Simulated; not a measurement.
# DyBrBi2O4, LDA +U: a self-consistent calculation at fixed positions

Program: an electronic-structure code (development build), plane waves with its own PAW datasets. The cell matches entry 1526520 of the Crystallography Open Database, at 0.971 times its volume per atom.

## Input

Lengths are in Å, energies in eV and positions fractional. Keys for the starting density, mixing and convergence are left out.

```yaml
crystal:
  lattice:
    - [3.837561, 0.0, 0.0]
    - [0.0, 3.837561, 0.0]
    - [0.0, 0.0, 9.061829]
  atoms:
    - { symbol: Dy, position: [0.0, 0.0, 0.0], spin: 5.0 }
    - { symbol: Br, position: [0.0, 0.0, 0.5], spin: 0.0 }
    - { symbol: Bi, position: [0.5, 0.5, 0.7277], spin: 0.0 }
    - { symbol: Bi, position: [0.5, 0.5, 0.2723], spin: 0.0 }
    - { symbol: O, position: [0.5, 0.0, 0.85], spin: 0.0 }
    - { symbol: O, position: [0.0, 0.5, 0.85], spin: 0.0 }
    - { symbol: O, position: [0.5, 0.0, 0.15], spin: 0.0 }
    - { symbol: O, position: [0.0, 0.5, 0.15], spin: 0.0 }
kpoints:
  mp_grid: { grid: [5, 5, 2], shift: [0.0, 0.0, 0.0] }
magnetization:
  spin_polarized: true
scf:
  occupations: { method: gaussian, width: 0.0185 }
hamiltonian:
  pseudopotentials: { kind: paw }
  xc: lda
  hubbard:
    projectors: all-electron-ortho-atomic
    sites: [{ species: Dy, l: f, u_eff: 6.53 }]
    double_counting: amf
basis:
  ecutwfc: 420
```

## Result

- Free energy: -39489.3964 eV per cell, -4936.1745 eV per atom (its zero depends on the PAW datasets)
- Energy extrapolated to zero smearing: -39489.3964 eV per cell
- Valence electrons: 81
- k-points at the start of the run: 26 (the crystal's symmetry wasn't imposed)
- Spin: collinear
- Total spin moment of the cell: about 1.0 μB

Electrons near each atom are the smooth valence density's integral over a sphere (radii in Å: Dy 1.40, Br 1.40, Bi 1.40, O 0.95). The spheres may overlap, only waves up to 11 Å⁻¹ are summed, and the values aren't ionic charges. The spin moments are the program's own, from other spheres that don't overlap.

| Atom | Electrons | Spin moment, μB |
|---|---|---|
| Dy 1 | 17.88 | 0.98 |
| Br 2 | 6.05 | 0.00 |
| Bi 3 | 12.80 | 0.00 |
| Bi 4 | 12.80 | 0.00 |
| O 5 | 5.69 | 0.00 |
| O 6 | 5.69 | 0.00 |
| O 7 | 5.69 | 0.00 |
| O 8 | 5.69 | 0.00 |

Eigenvalues of the Hubbard occupation matrices (spin up; spin down):

- Dy 1 4f: 0.01 0.02 1.00 1.00 1.00 1.00 1.00; 0.01 0.01 0.03 1.00 1.00 1.00 1.00

Long-wave Fourier components of the smooth valence density, as its integral over the cell times exp(-iG·r), in electrons:

| h k l | d, Å | Re | Im |
|---|---|---|---|
| 0 0 1 | 9.062 | 22.2 | 0.00 |
| 0 0 2 | 4.531 | -6.89 | 0.00 |
| 0 1 0 | 3.838 | -0.66 | 0.00 |
| 1 0 0 | 3.838 | -0.65 | 0.00 |
| 0 1 1 | 3.534 | 12.9 | 0.00 |
| 0 1 -1 | 3.534 | 12.9 | 0.00 |
| 1 0 1 | 3.534 | 12.9 | 0.00 |
| 1 0 -1 | 3.534 | 12.9 | 0.00 |
| 0 0 3 | 3.021 | -1.04 | 0.00 |
| 0 1 2 | 2.928 | 29.7 | 0.00 |
| 0 1 -2 | 2.928 | 29.7 | 0.00 |
| 1 0 2 | 2.928 | 29.7 | 0.00 |
| 1 0 -2 | 2.928 | 29.7 | 0.00 |
| 1 1 0 | 2.714 | 11.1 | 0.00 |

This state isn't known to be the ground state. An open f shell has many self-consistent states, and a run often ends in a higher one.
